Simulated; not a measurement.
# ITmO4Bi2, a composed functional: a self-consistent calculation at fixed positions

Program: an electronic-structure code (development build), plane waves with its own PAW datasets. The cell is strained, with displaced atoms. It was generated, and needn't be a real material.

## Input

Lengths are in Å, energies in eV and positions fractional. Keys for the starting density, mixing and convergence are left out.

```yaml
crystal:
  lattice:
    - [3.910432, 0.00223, -0.072306]
    - [0.00223, 3.796461, -0.004076]
    - [-0.177897, -0.010028, 9.976846]
  atoms:
    - { symbol: I, position: [0.048608, 0.020751, 0.494466] }
    - { symbol: Tm, position: [0.044923, 0.959794, 0.011374] }
    - { symbol: O, position: [0.44956, 0.018358, 0.872266] }
    - { symbol: O, position: [0.073816, 0.475821, 0.849017] }
    - { symbol: O, position: [0.515748, 0.964277, 0.128739] }
    - { symbol: O, position: [0.981194, 0.537108, 0.149232] }
    - { symbol: Bi, position: [0.510722, 0.466254, 0.758508] }
    - { symbol: Bi, position: [0.480288, 0.531652, 0.260672] }
kpoints:
  mp_grid: { grid: [5, 5, 2], shift: [0.0, 0.0, 0.5] }
magnetization:
  spin_polarized: false
scf:
  occupations: { method: fermi_dirac }
  lower_state_search: standard
hamiltonian:
  pseudopotentials: { kind: paw }
  xc: { exchange: r2scan, correlation: pbesol }
basis:
  ecutwfc: 500
```

## Result

- Free energy: -47606.0132 eV per cell, -5950.7516 eV per atom (its zero depends on the PAW datasets)
- Energy extrapolated to zero smearing: -47605.8559 eV per cell
- Valence electrons: 94
- k-points at the start of the run: 25
- Spin: not polarised

Electrons near each atom are the smooth valence density's integral over a sphere (radii in Å: I 1.40, Tm 1.40, O 0.95, Bi 1.40). The spheres may overlap, only waves up to 11 Å⁻¹ are summed, and the values aren't ionic charges.

| Atom | Electrons |
|---|---|
| I 1 | 15.14 |
| Tm 2 | 20.97 |
| O 3 | 5.78 |
| O 4 | 5.81 |
| O 5 | 5.77 |
| O 6 | 5.77 |
| Bi 7 | 12.96 |
| Bi 8 | 12.68 |

Long-wave Fourier components of the smooth valence density, as its integral over the cell times exp(-iG·r), in electrons:

| h k l | d, Å | Re | Im |
|---|---|---|---|
| 0 0 1 | 9.972 | 20.6 | -2.08 |
| 0 0 2 | 4.986 | 6.66 | 0.88 |
| 1 0 0 | 3.909 | 9.09 | -12.0 |
| 0 1 0 | 3.796 | 10.3 | 3.67 |
| 1 0 -1 | 3.685 | 2.88 | -1.05 |
| 1 0 1 | 3.595 | 5.96 | -4.72 |
| 0 1 -1 | 3.550 | -0.25 | 7.81 |
| 0 1 1 | 3.546 | 13.0 | 4.51 |
| 0 0 3 | 3.324 | -10.8 | -4.90 |
| 1 0 -2 | 3.132 | 34.9 | -2.98 |
| 0 1 -2 | 3.023 | 39.2 | 5.80 |
| 1 0 2 | 3.023 | 42.0 | -10.1 |
| 0 1 2 | 3.018 | 46.8 | -0.68 |
| 1 1 0 | 2.725 | 20.5 | -3.48 |

This state isn't known to be the ground state.
